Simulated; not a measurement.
# Si3I4Ir4, PBE: a self-consistent calculation at fixed positions

Program: an electronic-structure code (development build), plane waves with its own PAW datasets. The cell is a crystal's, with a point defect. It was generated, and needn't be a real material.

## Input

Lengths are in Å, energies in eV and positions fractional. Keys for the starting density, mixing and convergence are left out.

```yaml
crystal:
  lattice:
    - [7.507597, 0.10255, 0.04601]
    - [0.063657, 4.713302, 0.052555]
    - [0.051224, 0.094258, 8.337022]
  atoms:
    - { symbol: Si, position: [0.218253, 0.274508, 0.125422] }
    - { symbol: Si, position: [0.301873, 0.730519, 0.58268] }
    - { symbol: Si, position: [0.691481, 0.288043, 0.397051] }
    - { symbol: I, position: [0.983648, 0.218778, 0.675084] }
    - { symbol: I, position: [0.463775, 0.767642, 0.176267] }
    - { symbol: I, position: [0.49735, 0.273419, 0.807172] }
    - { symbol: I, position: [0.009678, 0.728017, 0.319299] }
    - { symbol: Ir, position: [0.359687, 0.217144, 0.456357] }
    - { symbol: Ir, position: [0.154303, 0.738214, 0.945514] }
    - { symbol: Ir, position: [0.867896, 0.222426, 0.059857] }
    - { symbol: Ir, position: [0.67162, 0.726452, 0.561736] }
kpoints:
  mp_grid: { grid: [3, 4, 2], shift: [0.0, 0.5, 0.0] }
magnetization:
  spin_polarized: false
scf:
  occupations: { method: fermi_dirac, width: 0.0121 }
  lower_state_search: "off"
hamiltonian:
  pseudopotentials: { kind: paw }
  xc: pbe
basis:
  ecutwfc: 420
```

## Result

- Free energy: -79688.2099 eV per cell, -7244.3827 eV per atom (its zero depends on the PAW datasets)
- Energy extrapolated to zero smearing: -79688.2064 eV per cell
- Valence electrons: 148
- k-points at the start of the run: 12
- Spin: not polarised

Electrons near each atom are the smooth valence density's integral over a sphere (radii in Å: Si 1.40, I 1.40, Ir 1.40). The spheres may overlap, only waves up to 11 Å⁻¹ are summed, and the values aren't ionic charges.

| Atom | Electrons |
|---|---|
| Si 1 | 2.88 |
| Si 2 | 2.93 |
| Si 3 | 2.97 |
| I 4 | 14.91 |
| I 5 | 14.96 |
| I 6 | 14.93 |
| I 7 | 14.94 |
| Ir 8 | 15.68 |
| Ir 9 | 15.46 |
| Ir 10 | 15.41 |
| Ir 11 | 15.58 |

Long-wave Fourier components of the smooth valence density, as its integral over the cell times exp(-iG·r), in electrons:

| h k l | d, Å | Re | Im |
|---|---|---|---|
| 0 0 1 | 8.335 | -4.66 | -1.10 |
| 1 0 0 | 7.505 | 0.79 | -5.89 |
| 1 0 1 | 5.610 | 6.39 | -8.18 |
| 1 0 -1 | 5.545 | 13.8 | -3.43 |
| 0 1 0 | 4.711 | 1.18 | -1.68 |
| 0 0 2 | 4.168 | 7.91 | -6.93 |
| 0 1 1 | 4.141 | 25.1 | -0.69 |
| 0 1 -1 | 4.063 | -24.2 | 2.12 |
| 1 1 0 | 4.040 | 6.70 | -0.39 |
| 1 -1 0 | 3.943 | -3.54 | -1.82 |
| 2 0 0 | 3.753 | 27.7 | 8.35 |
| 1 1 1 | 3.672 | 31.6 | 5.13 |
| 1 0 2 | 3.662 | 20.5 | -1.20 |
| 1 0 -2 | 3.625 | -17.7 | 0.48 |

This state isn't known to be the ground state.
